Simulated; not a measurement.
# OI2, r2SCAN: a self-consistent calculation at fixed positions

Program: an electronic-structure code (development build), plane waves with its own PAW datasets. The system is an isolated atom, molecule or cluster in a periodic box.

## Input

Lengths are in Å, energies in eV and positions fractional. Keys for the starting density, mixing and convergence are left out.

```yaml
crystal:
  lattice:
    - [11.357478, 0.0, 0.0]
    - [0.0, 13.850964, 0.0]
    - [0.0, 0.0, 11.965422]
  atoms:
    - { symbol: O, position: [0.471224651, 0.48972302, 0.552717544] }
    - { symbol: I, position: [0.528775349, 0.613606427, 0.477908694] }
    - { symbol: I, position: [0.512117426, 0.386393573, 0.447282456] }
kpoints:
  mp_grid: { grid: [1, 1, 1], shift: [0.0, 0.0, 0.0] }
magnetization:
  spin_polarized: false
scf:
  occupations: { method: fermi_dirac, width: 0.0432 }
  lower_state_search: "off"
hamiltonian:
  pseudopotentials: { kind: paw }
  xc: r2scan
basis:
  ecutwfc: 500
```

## Result

- Free energy: -15620.6799 eV per cell, -5206.8933 eV per atom (its zero depends on the PAW datasets)
- Energy extrapolated to zero smearing: -15620.6799 eV per cell
- Valence electrons: 40
- k-points at the start of the run: 1
- Spin: not polarised

Electrons near each atom are the smooth valence density's integral over a sphere (radii in Å: O 0.95, I 1.40). The spheres may overlap, only waves up to 11 Å⁻¹ are summed, and the values aren't ionic charges.

| Atom | Electrons |
|---|---|
| O 1 | 5.60 |
| I 2 | 15.05 |
| I 3 | 15.14 |

Long-wave Fourier components of the smooth valence density, as its integral over the cell times exp(-iG·r), in electrons:

| h k l | d, Å | Re | Im |
|---|---|---|---|
| 0 1 0 | 13.851 | -30.9 | -0.40 |
| 0 0 1 | 11.965 | -37.2 | -5.55 |
| 1 0 0 | 11.357 | -37.9 | 3.04 |
| 0 1 1 | 9.055 | 26.9 | 3.60 |
| 0 1 -1 | 9.055 | 30.5 | -3.75 |
| 1 1 0 | 8.783 | 28.2 | -1.51 |
| 1 -1 0 | 8.783 | 30.5 | -2.52 |
| 1 0 1 | 8.238 | 36.3 | 2.37 |
| 1 0 -1 | 8.238 | 34.2 | -8.15 |
| 1 1 1 | 7.080 | -25.3 | -1.64 |
| 1 1 -1 | 7.080 | -27.0 | 5.37 |
| 1 -1 1 | 7.080 | -31.0 | -1.49 |
| 1 -1 -1 | 7.080 | -25.7 | 5.43 |
| 0 2 0 | 6.926 | 10.0 | 0.72 |

This state isn't known to be the ground state.
